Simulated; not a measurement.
# O12W2K4Ti2, PBE +U: a self-consistent calculation at fixed positions

Program: an electronic-structure code (development build), plane waves with its own PAW datasets. The cell is a known structure type with other elements put in, at an estimated volume. It was generated, and needn't be a real material.

## Input

Lengths are in Å, energies in eV and positions fractional. Keys for the starting density, mixing and convergence are left out.

```yaml
crystal:
  lattice:
    - [4.11647916, 4.11647916, 8.23295832]
    - [8.23295832, 4.11647916, 4.11647916]
    - [4.11647916, 8.23295832, 4.11647916]
  atoms:
    - { symbol: O, position: [0.385, 0.845, 0.385] }
    - { symbol: O, position: [0.885, 0.345, 0.885] }
    - { symbol: O, position: [0.385, 0.385, 0.845] }
    - { symbol: O, position: [0.885, 0.885, 0.345] }
    - { symbol: O, position: [0.115, 0.655, 0.115] }
    - { symbol: O, position: [0.615, 0.155, 0.615] }
    - { symbol: O, position: [0.115, 0.115, 0.655] }
    - { symbol: O, position: [0.615, 0.615, 0.155] }
    - { symbol: O, position: [0.345, 0.885, 0.885] }
    - { symbol: O, position: [0.845, 0.385, 0.385] }
    - { symbol: O, position: [0.155, 0.615, 0.615] }
    - { symbol: O, position: [0.655, 0.115, 0.115] }
    - { symbol: W, position: [0.0, 0.0, 0.0] }
    - { symbol: W, position: [0.5, 0.5, 0.5] }
    - { symbol: K, position: [0.125, 0.125, 0.125] }
    - { symbol: K, position: [0.625, 0.625, 0.625] }
    - { symbol: K, position: [0.375, 0.375, 0.375] }
    - { symbol: K, position: [0.875, 0.875, 0.875] }
    - { symbol: Ti, position: [0.25, 0.25, 0.25] }
    - { symbol: Ti, position: [0.75, 0.75, 0.75] }
kpoints:
  mp_grid: { grid: [4, 4, 4], shift: [0.0, 0.0, 0.0] }
magnetization:
  spin_polarized: true
scf:
  occupations: { method: gaussian, width: 0.1697 }
hamiltonian:
  pseudopotentials: { kind: paw }
  xc: pbe
  hubbard:
    projectors: all-electron-ortho-atomic
    sites:
      - { species: Ti, l: d, u_eff: 3.53 }
      - { species: O, l: p, u_eff: 4.61 }
basis:
  ecutwfc: 420
```

## Result

- Free energy: -38715.1127 eV per cell, -1935.7556 eV per atom (its zero depends on the PAW datasets)
- Energy extrapolated to zero smearing: -38715.1127 eV per cell
- Valence electrons: 160
- k-points at the start of the run: 13
- Spin: collinear, with every site's spin moment under 0.01 μB

Electrons near each atom are the smooth valence density's integral over a sphere (radii in Å: O 0.95, W 1.40, K 1.40, Ti 1.40). The spheres may overlap, only waves up to 11 Å⁻¹ are summed, and the values aren't ionic charges.

| Atom | Electrons |
|---|---|
| O 1 | 5.76 |
| O 2 | 5.76 |
| O 3 | 5.76 |
| O 4 | 5.76 |
| O 5 | 5.76 |
| O 6 | 5.76 |
| O 7 | 5.76 |
| O 8 | 5.76 |
| O 9 | 5.76 |
| O 10 | 5.76 |
| O 11 | 5.76 |
| O 12 | 5.76 |
| W 13 | 13.56 |
| W 14 | 13.56 |
| K 15 | 7.87 |
| K 16 | 7.87 |
| K 17 | 7.87 |
| K 18 | 7.87 |
| Ti 19 | 10.28 |
| Ti 20 | 10.28 |

Long-wave Fourier components of the smooth valence density, as its integral over the cell times exp(-iG·r), in electrons:

| h k l | d, Å | Re | Im |
|---|---|---|---|
| 2 2 2 | 4.753 | 10.3 | 0.00 |
| 1 1 0 | 4.753 | 10.3 | 0.00 |
| 0 1 1 | 4.753 | 10.3 | 0.00 |
| 1 0 1 | 4.753 | 10.3 | 0.00 |
| 1 2 1 | 4.117 | 31.5 | 0.00 |
| 2 1 1 | 4.117 | 31.5 | 0.00 |
| 1 1 2 | 4.117 | 31.5 | 0.00 |
| 2 3 3 | 2.911 | 29.9 | 0.00 |
| 3 2 3 | 2.911 | 29.9 | 0.00 |
| 3 3 2 | 2.911 | 29.9 | 0.00 |
| 0 1 -1 | 2.911 | 29.9 | 0.00 |
| 1 0 -1 | 2.911 | 29.9 | 0.00 |
| 1 -1 0 | 2.911 | 29.9 | 0.00 |
| 4 3 3 | 2.482 | -2.64 | 0.00 |

This state isn't known to be the ground state.
